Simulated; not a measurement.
# Ti4P4, PBE: a self-consistent calculation at fixed positions

Program: an electronic-structure code (development build), plane waves with its own PAW datasets. The cell matches entry 9008969 of the Crystallography Open Database, at 1.021 times its volume per atom.

## Input

Lengths are in Å, energies in eV and positions fractional. Keys for the starting density, mixing and convergence are left out.

```yaml
crystal:
  lattice:
    - [3.537557, 0.0, 0.0]
    - [-1.768779, 3.063617, 0.0]
    - [0.0, 0.0, 11.832137]
  atoms:
    - { symbol: Ti, position: [0.33333, 0.66667, 0.125] }
    - { symbol: Ti, position: [0.66666, 0.33333, 0.625] }
    - { symbol: Ti, position: [0.33333, 0.66667, 0.375] }
    - { symbol: Ti, position: [0.66667, 0.33334, 0.875] }
    - { symbol: P, position: [0.0, 0.0, 0.0] }
    - { symbol: P, position: [0.0, 0.0, 0.5] }
    - { symbol: P, position: [0.66667, 0.33333, 0.25] }
    - { symbol: P, position: [0.33334, 0.66667, 0.75] }
kpoints:
  mp_grid: { grid: [6, 6, 2], shift: [0.0, 0.0, 0.0] }
magnetization:
  spin_polarized: false
scf:
  occupations: { method: fermi_dirac, width: 0.0111 }
  lower_state_search: "off"
hamiltonian:
  pseudopotentials: { kind: paw }
  xc: pbe
basis:
  ecutwfc: 420
```

## Result

- Free energy: -13030.7332 eV per cell, -1628.8416 eV per atom (its zero depends on the PAW datasets)
- Energy extrapolated to zero smearing: -13030.7316 eV per cell
- Valence electrons: 68
- k-points at the start of the run: 14
- Spin: not polarised

Electrons near each atom are the smooth valence density's integral over a sphere (radii in Å: Ti 1.40, P 1.39). The spheres may overlap, only waves up to 11 Å⁻¹ are summed, and the values aren't ionic charges.

| Atom | Electrons |
|---|---|
| Ti 1 | 11.04 |
| Ti 2 | 11.04 |
| Ti 3 | 11.04 |
| Ti 4 | 11.04 |
| P 5 | 4.80 |
| P 6 | 4.80 |
| P 7 | 4.80 |
| P 8 | 4.80 |

Long-wave Fourier components of the smooth valence density, as its integral over the cell times exp(-iG·r), in electrons:

| h k l | d, Å | Re | Im |
|---|---|---|---|
| 0 0 2 | 5.916 | -0.06 | 0.00 |
| 1 0 0 | 3.064 | -12.9 | 0.00 |
| 1 -1 0 | 3.064 | -12.9 | 0.00 |
| 0 1 0 | 3.064 | -12.9 | 0.00 |
| 1 0 1 | 2.966 | -14.6 | 0.00 |
| 1 0 -1 | 2.966 | 14.6 | 0.00 |
| 1 -1 1 | 2.966 | 14.6 | 0.00 |
| 1 -1 -1 | 2.966 | -14.6 | 0.00 |
| 0 1 1 | 2.966 | 14.6 | 0.00 |
| 0 1 -1 | 2.966 | -14.6 | 0.00 |
| 0 0 4 | 2.958 | -21.6 | 0.00 |
| 1 -1 2 | 2.720 | 4.25 | 0.00 |
| 1 -1 -2 | 2.720 | 4.25 | 0.00 |
| 0 1 2 | 2.720 | 4.25 | 0.00 |

This state isn't known to be the ground state.
